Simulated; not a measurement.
# TeZn, a composed functional: a self-consistent calculation at fixed positions

Program: an electronic-structure code (development build), plane waves with its own PAW datasets. The cell is strained, with displaced atoms. It was generated, and needn't be a real material.

## Input

Lengths are in Å, energies in eV and positions fractional. Keys for the starting density, mixing and convergence are left out.

```yaml
crystal:
  lattice:
    - [0.009937, 3.123814, 3.103135]
    - [3.144463, -0.009019, 3.122091]
    - [3.14218, 3.140486, -0.006735]
  atoms:
    - { symbol: Te, position: [0.007069, 0.980828, 0.944323] }
    - { symbol: Zn, position: [0.253102, 0.238974, 0.206529] }
kpoints:
  mp_grid: { grid: [4, 3, 3], shift: [0, 0, 0] }
magnetization:
  spin_polarized: false
scf:
  occupations: { method: fermi_dirac }
hamiltonian:
  pseudopotentials: { kind: paw }
  xc:
    exchange: pbe
    correlation: pbe
    exx: { coeff: 0.338, omega: 0.299 }
basis:
  ecutwfc: 420
```

## Result

The hybrid ran on the mesh above. Its free energy and density were then corrected to a 5×5×5 mesh, by adding the change that a PBE run showed between the two meshes.

- Free energy: -10306.0906 eV per cell, -5153.0453 eV per atom (its zero depends on the PAW datasets)
- Valence electrons: 28
- k-points at the start of the run: 19
- Spin: not polarised

Electrons near each atom are the smooth valence density's integral over a sphere (radii in Å: Te 1.40, Zn 1.40). The spheres may overlap, only waves up to 11 Å⁻¹ are summed, and the values aren't ionic charges.

| Atom | Electrons |
|---|---|
| Te 1 | 14.16 |
| Zn 2 | 11.11 |

Long-wave Fourier components of the smooth valence density, as the integral over the cell of the density times exp(-iG·r), in electrons:

| h k l | d, Å | Re | Im |
|---|---|---|---|
| 0 1 0 | 3.626 | 11.5 | -7.88 |
| 0 0 1 | 3.623 | 12.7 | -5.13 |
| 1 1 1 | 3.612 | 6.97 | 13.2 |
| 1 0 0 | 3.597 | 10.6 | -9.67 |
| 0 1 1 | 3.138 | 0.58 | 1.53 |
| 1 0 1 | 3.137 | 0.96 | 0.78 |
| 1 1 0 | 3.116 | 1.10 | 0.31 |
| 1 1 2 | 2.221 | 10.7 | 8.69 |
| 0 1 -1 | 2.220 | 13.5 | -2.96 |
| 1 -1 0 | 2.216 | 13.6 | -1.73 |
| 1 2 1 | 2.216 | 12.3 | 6.19 |
| 1 0 -1 | 2.207 | 12.9 | -4.60 |
| 2 1 1 | 2.201 | 12.9 | 4.58 |
| 1 0 2 | 1.895 | 1.29 | 8.66 |

This state isn't known to be the ground state.
